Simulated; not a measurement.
# Tl2S7P2, PBE: a self-consistent calculation at fixed positions

Program: an electronic-structure code (development build), plane waves with its own PAW datasets. The cell is a crystal's, with a point defect. It was generated, and needn't be a real material.

## Input

Lengths are in Å, energies in eV and positions fractional. Keys for the starting density, mixing and convergence are left out.

```yaml
crystal:
  lattice:
    - [0.231122, 6.048643, -0.257974]
    - [5.300425, -2.808411, 0.006311]
    - [2.112016, 0.426686, -7.891433]
  atoms:
    - { symbol: Tl, position: [0.790194, 0.025394, 0.759373] }
    - { symbol: S, position: [0.73778, 0.950629, 0.23156] }
    - { symbol: S, position: [0.641139, 0.515511, 0.640424] }
    - { symbol: S, position: [0.142536, 0.509466, 0.345778] }
    - { symbol: P, position: [0.921128, 0.795126, 0.708876] }
    - { symbol: P, position: [0.10026, 0.16747, 0.29273] }
    - { symbol: Tl, position: [0.250109, 0.439742, 0.776433] }
    - { symbol: S, position: [0.789837, 0.576464, 0.201961] }
    - { symbol: S, position: [0.093798, 0.735994, 0.87848] }
    - { symbol: S, position: [0.412111, 0.30475, 0.107886] }
    - { symbol: S, position: [0.219491, 0.997968, 0.511927] }
kpoints:
  mp_grid: { grid: [4, 4, 3], shift: [0.0, 0.0, 0.5] }
magnetization:
  spin_polarized: false
scf:
  occupations: { method: fermi_dirac }
  lower_state_search: "off"
hamiltonian:
  pseudopotentials: { kind: paw }
  xc: pbe
basis:
  ecutwfc: 420
```

## Result

- Free energy: -30706.9178 eV per cell, -2791.5380 eV per atom (its zero depends on the PAW datasets)
- Energy extrapolated to zero smearing: -30706.8344 eV per cell
- Valence electrons: 78
- k-points at the start of the run: 26
- Spin: not polarised

Electrons near each atom are the smooth valence density's integral over a sphere (radii in Å: Tl 1.40, S 1.32, P 1.39). The spheres may overlap, only waves up to 11 Å⁻¹ are summed, and the values aren't ionic charges.

| Atom | Electrons |
|---|---|
| Tl 1 | 11.76 |
| S 2 | 5.16 |
| S 3 | 5.56 |
| S 4 | 5.27 |
| P 5 | 6.60 |
| P 6 | 5.20 |
| Tl 7 | 11.44 |
| S 8 | 5.00 |
| S 9 | 5.63 |
| S 10 | 5.39 |
| S 11 | 5.52 |

Long-wave Fourier components of the smooth valence density, as its integral over the cell times exp(-iG·r), in electrons:

| h k l | d, Å | Re | Im |
|---|---|---|---|
| 0 0 1 | 7.821 | -1.10 | 13.2 |
| 1 0 0 | 5.330 | 9.98 | -1.17 |
| 0 1 0 | 5.195 | -2.99 | -0.66 |
| 1 -1 0 | 5.094 | 13.7 | 7.82 |
| 0 1 1 | 5.011 | -5.84 | 0.26 |
| 1 0 1 | 4.928 | -1.59 | 3.86 |
| 1 -1 -1 | 4.399 | 8.13 | -1.38 |
| 1 -1 1 | 4.149 | -9.21 | 3.91 |
| 1 0 -1 | 4.018 | -1.82 | -1.48 |
| 0 0 2 | 3.910 | -25.3 | 0.42 |
| 0 1 -1 | 3.864 | -0.07 | -1.36 |
| 0 1 2 | 3.645 | -0.03 | 1.08 |
| 1 0 2 | 3.539 | 4.01 | 0.24 |
| 1 -1 -2 | 3.202 | 3.08 | -9.97 |

This state isn't known to be the ground state.
